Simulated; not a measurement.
# KBaS6Nb2, r2SCAN: a self-consistent calculation at fixed positions

Program: an electronic-structure code (development build), plane waves with its own PAW datasets. The cell is a crystal's, with a point defect. It was generated, and needn't be a real material.

## Input

Lengths are in Å, energies in eV and positions fractional. Keys for the starting density, mixing and convergence are left out.

```yaml
crystal:
  lattice:
    - [7.121757, -0.046514, 0.083649]
    - [-3.601161, 6.136526, -0.160359]
    - [0.070184, -0.11484, 5.754094]
  atoms:
    - { symbol: K, position: [0.337996, 0.670592, 0.749097] }
    - { symbol: Ba, position: [0.660343, 0.311019, 0.249601] }
    - { symbol: S, position: [0.213283, 0.335156, 0.21611] }
    - { symbol: S, position: [0.878269, 0.235442, 0.78421] }
    - { symbol: S, position: [0.642557, 0.80768, 0.278072] }
    - { symbol: S, position: [0.823932, 0.679343, 0.714356] }
    - { symbol: S, position: [0.167394, 0.816382, 0.271732] }
    - { symbol: S, position: [0.323146, 0.170583, 0.746796] }
    - { symbol: Nb, position: [0.974393, 0.995213, 0.997523] }
    - { symbol: Nb, position: [0.985348, 0.00047, 0.503794] }
kpoints:
  mp_grid: { grid: [3, 3, 3], shift: [0.0, 0.0, 0.5] }
magnetization:
  spin_polarized: false
scf:
  occupations: { method: fermi_dirac }
  lower_state_search: "off"
hamiltonian:
  pseudopotentials: { kind: paw }
  xc: r2scan
basis:
  ecutwfc: 500
```

## Result

- Free energy: -22082.7038 eV per cell, -2208.2704 eV per atom (its zero depends on the PAW datasets)
- Energy extrapolated to zero smearing: -22082.6630 eV per cell
- Valence electrons: 81
- k-points at the start of the run: 14
- Spin: not polarised

Electrons near each atom are the smooth valence density's integral over a sphere (radii in Å: K 1.40, Ba 1.40, S 1.32, Nb 1.40). The spheres may overlap, only waves up to 11 Å⁻¹ are summed, and the values aren't ionic charges.

| Atom | Electrons |
|---|---|
| K 1 | 7.81 |
| Ba 2 | 7.27 |
| S 3 | 5.33 |
| S 4 | 5.34 |
| S 5 | 5.34 |
| S 6 | 5.43 |
| S 7 | 5.25 |
| S 8 | 5.34 |
| Nb 9 | 11.22 |
| Nb 10 | 11.30 |

Long-wave Fourier components of the smooth valence density, as its integral over the cell times exp(-iG·r), in electrons:

| h k l | d, Å | Re | Im |
|---|---|---|---|
| 1 -1 0 | 6.185 | 19.4 | 2.62 |
| 1 0 0 | 6.119 | 17.6 | 0.45 |
| 0 1 0 | 6.109 | 17.2 | 0.24 |
| 0 0 1 | 5.750 | -0.64 | 0.77 |
| 1 -1 1 | 4.298 | -4.48 | 2.39 |
| 0 1 -1 | 4.271 | 2.24 | -2.22 |
| 1 0 1 | 4.191 | 3.69 | 1.83 |
| 1 0 -1 | 4.189 | -2.56 | -2.58 |
| 1 -1 -1 | 4.129 | 3.16 | 2.02 |
| 0 1 1 | 4.108 | -3.17 | -4.29 |
| 2 -1 0 | 3.560 | 18.1 | 1.95 |
| 1 -2 0 | 3.554 | 19.6 | -0.57 |
| 1 1 0 | 3.517 | 18.1 | 0.78 |
| 2 -2 0 | 3.093 | 5.47 | 1.85 |

This state isn't known to be the ground state.
